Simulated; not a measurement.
# Rh4Sm2, r2SCAN: a self-consistent calculation at fixed positions

Program: an electronic-structure code (development build), plane waves with its own PAW datasets. The cell matches entry 1522390 of the Crystallography Open Database, at 1.005 times its volume per atom.

## Input

Lengths are in Å, energies in eV and positions fractional. Keys for the starting density, mixing and convergence are left out.

```yaml
crystal:
  lattice:
    - [0.0, 3.75858913, 3.75858913]
    - [3.75858913, 0.0, 3.75858913]
    - [3.75858913, 3.75858913, 0.0]
  atoms:
    - { symbol: Rh, position: [0.625, 0.625, 0.625], spin: 1.0 }
    - { symbol: Rh, position: [0.125, 0.625, 0.625], spin: 1.0 }
    - { symbol: Rh, position: [0.625, 0.625, 0.125], spin: 1.0 }
    - { symbol: Rh, position: [0.625, 0.125, 0.625], spin: 1.0 }
    - { symbol: Sm, position: [0.0, 0.0, 0.0], spin: 5.0 }
    - { symbol: Sm, position: [0.25, 0.25, 0.25], spin: 5.0 }
kpoints:
  mp_grid: { grid: [4, 4, 4], shift: [0.0, 0.0, 0.0] }
magnetization:
  spin_polarized: true
scf:
  occupations: { method: fermi_dirac, width: 0.0212 }
hamiltonian:
  pseudopotentials: { kind: paw }
  xc: r2scan
basis:
  ecutwfc: 500
```

## Result

- Free energy: -42180.8806 eV per cell, -7030.1468 eV per atom (its zero depends on the PAW datasets)
- Energy extrapolated to zero smearing: -42180.8736 eV per cell
- Valence electrons: 100
- k-points at the start of the run: 36 (the crystal's symmetry wasn't imposed)
- Spin: collinear
- Total spin moment of the cell: about 10.4 μB

Electrons near each atom are the smooth valence density's integral over a sphere (radii in Å: Rh 1.40, Sm 1.40). The spheres may overlap, only waves up to 11 Å⁻¹ are summed, and the values aren't ionic charges. The spin moments are the program's own, from other spheres that don't overlap.

| Atom | Electrons | Spin moment, μB |
|---|---|---|
| Rh 1 | 16.44 | -0.26 |
| Rh 2 | 16.44 | -0.26 |
| Rh 3 | 16.44 | -0.26 |
| Rh 4 | 16.44 | -0.26 |
| Sm 5 | 13.83 | 5.46 |
| Sm 6 | 13.83 | 5.46 |

Long-wave Fourier components of the smooth valence density, as its integral over the cell times exp(-iG·r), in electrons:

| h k l | d, Å | Re | Im |
|---|---|---|---|
| 0 0 1 | 4.340 | -7.62 | 7.62 |
| 0 1 0 | 4.340 | -7.62 | 7.62 |
| 1 0 0 | 4.340 | -7.62 | 7.62 |
| 1 1 1 | 4.340 | -7.62 | -7.62 |
| 0 1 -1 | 2.658 | 15.1 | 0.00 |
| 1 0 -1 | 2.658 | 15.1 | 0.00 |
| 1 1 2 | 2.658 | 15.1 | 0.00 |
| 1 2 1 | 2.658 | 15.1 | 0.00 |
| 1 -1 0 | 2.658 | 15.1 | 0.00 |
| 2 1 1 | 2.658 | 15.1 | 0.00 |
| 0 1 2 | 2.267 | 17.5 | 17.5 |
| 0 2 1 | 2.267 | 17.5 | 17.5 |
| 1 0 2 | 2.267 | 17.5 | 17.5 |
| 1 1 -1 | 2.267 | 17.6 | -17.6 |

This state isn't known to be the ground state. An open f shell has many self-consistent states, and a run often ends in a higher one.
